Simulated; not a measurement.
# PbAl3Lu2Ge4, PBE: a self-consistent calculation at fixed positions

Program: an electronic-structure code (development build), plane waves with its own PAW datasets. The cell is a crystal's, with a point defect. It was generated, and needn't be a real material.

## Input

Lengths are in Å, energies in eV and positions fractional. Keys for the starting density, mixing and convergence are left out.

```yaml
crystal:
  lattice:
    - [6.595314, 3.692002, -0.060453]
    - [-2.237423, 3.759526, 0.109602]
    - [-0.135206, 0.123184, 6.667597]
  atoms:
    - { symbol: Pb, position: [0.195066, 0.490868, 0.628708] }
    - { symbol: Al, position: [0.623749, 0.982515, 0.635652] }
    - { symbol: Al, position: [0.328011, 0.004053, 0.335527] }
    - { symbol: Al, position: [0.856325, 0.533515, 0.339242] }
    - { symbol: Lu, position: [0.994093, 0.018669, 0.024108] }
    - { symbol: Lu, position: [0.491677, 0.540688, 0.042105] }
    - { symbol: Ge, position: [0.172272, 0.549094, 0.200874] }
    - { symbol: Ge, position: [0.650962, 0.978392, 0.254231] }
    - { symbol: Ge, position: [0.318082, 0.039283, 0.716038] }
    - { symbol: Ge, position: [0.844166, 0.498384, 0.765595] }
kpoints:
  mp_grid: { grid: [3, 4, 3], shift: [0.0, 0.0, 0.5] }
magnetization:
  spin_polarized: false
scf:
  occupations: { method: fermi_dirac }
  lower_state_search: "off"
hamiltonian:
  pseudopotentials: { kind: paw }
  xc: pbe
basis:
  ecutwfc: 420
```

## Result

- Free energy: -60162.9163 eV per cell, -6016.2916 eV per atom (its zero depends on the PAW datasets)
- Energy extrapolated to zero smearing: -60162.8707 eV per cell
- Valence electrons: 129
- k-points at the start of the run: 19
- Spin: not polarised

Electrons near each atom are the smooth valence density's integral over a sphere (radii in Å: Pb 1.40, Al 1.40, Lu 1.40, Ge 1.40). The spheres may overlap, only waves up to 11 Å⁻¹ are summed, and the values aren't ionic charges.

| Atom | Electrons |
|---|---|
| Pb 1 | 12.35 |
| Al 2 | 1.98 |
| Al 3 | 2.20 |
| Al 4 | 1.96 |
| Lu 5 | 22.87 |
| Lu 6 | 22.88 |
| Ge 7 | 13.26 |
| Ge 8 | 13.18 |
| Ge 9 | 13.47 |
| Ge 10 | 12.91 |

Long-wave Fourier components of the smooth valence density, as its integral over the cell times exp(-iG·r), in electrons:

| h k l | d, Å | Re | Im |
|---|---|---|---|
| 1 0 0 | 7.555 | 3.30 | -12.6 |
| 0 0 1 | 6.661 | 34.5 | -2.46 |
| 1 0 -1 | 5.035 | -4.32 | -1.56 |
| 1 0 1 | 4.959 | 8.75 | 13.2 |
| 0 1 0 | 4.369 | -8.04 | 4.77 |
| 1 -1 0 | 3.825 | 12.1 | 14.2 |
| 2 0 0 | 3.777 | 9.64 | -2.59 |
| 0 1 1 | 3.741 | 8.53 | -1.10 |
| 1 1 0 | 3.740 | 10.1 | 3.10 |
| 0 1 -1 | 3.571 | -8.79 | 9.24 |
| 1 -1 -1 | 3.395 | 5.65 | 10.8 |
| 0 0 2 | 3.330 | -6.28 | -30.0 |
| 1 1 1 | 3.313 | 63.9 | -18.6 |
| 2 0 -1 | 3.308 | 67.9 | 16.8 |

This state isn't known to be the ground state.
